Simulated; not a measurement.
# LuAl8Ni4, PBE: a self-consistent calculation at fixed positions

Program: an electronic-structure code (development build), plane waves with its own PAW datasets. The cell is a known structure type with other elements put in, at an estimated volume. It was generated, and needn't be a real material.

## Input

Lengths are in Å, energies in eV and positions fractional. Keys for the starting density, mixing and convergence are left out.

```yaml
crystal:
  lattice:
    - [0.0, 0.0, 4.975248]
    - [4.303248, -4.303248, 2.487624]
    - [4.303248, 4.303248, -2.487624]
  atoms:
    - { symbol: Lu, position: [0.0, 0.0, 0.0] }
    - { symbol: Al, position: [0.5, 0.7807, 0.7807] }
    - { symbol: Al, position: [0.2807, 0.2193, 0.7807] }
    - { symbol: Al, position: [0.5, 0.2193, 0.2193] }
    - { symbol: Al, position: [0.7193, 0.7807, 0.2193] }
    - { symbol: Al, position: [0.0, 0.34049, 0.34049] }
    - { symbol: Al, position: [0.34049, 0.65951, 0.34049] }
    - { symbol: Al, position: [0.0, 0.65951, 0.65951] }
    - { symbol: Al, position: [0.65951, 0.34049, 0.65951] }
    - { symbol: Ni, position: [0.5, 0.0, 0.5] }
    - { symbol: Ni, position: [0.5, 0.5, 0.0] }
    - { symbol: Ni, position: [0.0, 0.0, 0.5] }
    - { symbol: Ni, position: [0.0, 0.5, 0.0] }
kpoints:
  mp_grid: { grid: [4, 3, 3], shift: [0.5, 0.0, 0.0] }
magnetization:
  spin_polarized: false
scf:
  occupations: { method: fermi_dirac, width: 0.0555 }
  lower_state_search: "off"
hamiltonian:
  pseudopotentials: { kind: paw }
  xc: pbe
basis:
  ecutwfc: 420
```

## Result

- Free energy: -42398.7455 eV per cell, -3261.4420 eV per atom (its zero depends on the PAW datasets)
- Energy extrapolated to zero smearing: -42398.7173 eV per cell
- Valence electrons: 121
- k-points at the start of the run: 12
- Spin: not polarised

Electrons near each atom are the smooth valence density's integral over a sphere (radii in Å: Lu 1.40, Al 1.40, Ni 1.38). The spheres may overlap, only waves up to 11 Å⁻¹ are summed, and the values aren't ionic charges.

| Atom | Electrons |
|---|---|
| Lu 1 | 23.00 |
| Al 2 | 2.51 |
| Al 3 | 2.51 |
| Al 4 | 2.51 |
| Al 5 | 2.51 |
| Al 6 | 2.33 |
| Al 7 | 2.33 |
| Al 8 | 2.33 |
| Al 9 | 2.33 |
| Ni 10 | 18.00 |
| Ni 11 | 18.00 |
| Ni 12 | 18.00 |
| Ni 13 | 18.00 |

Long-wave Fourier components of the smooth valence density, as its integral over the cell times exp(-iG·r), in electrons:

| h k l | d, Å | Re | Im |
|---|---|---|---|
| 0 0 1 | 6.086 | 19.5 | 0.00 |
| 0 1 0 | 6.086 | 19.5 | 0.00 |
| 1 0 0 | 4.307 | 18.3 | 0.00 |
| 1 0 -1 | 4.307 | 18.3 | 0.00 |
| 1 1 0 | 4.307 | 18.3 | 0.00 |
| 1 1 -1 | 4.307 | 18.3 | 0.00 |
| 0 1 1 | 4.303 | -40.3 | 0.00 |
| 0 1 -1 | 4.303 | -40.3 | 0.00 |
| 1 0 1 | 3.044 | 17.1 | 0.00 |
| 1 0 -2 | 3.044 | 17.1 | 0.00 |
| 1 1 1 | 3.044 | 17.1 | 0.00 |
| 1 1 -2 | 3.044 | 17.1 | 0.00 |
| 1 2 0 | 3.044 | 17.1 | 0.00 |
| 1 2 -1 | 3.044 | 17.1 | 0.00 |

This state isn't known to be the ground state.
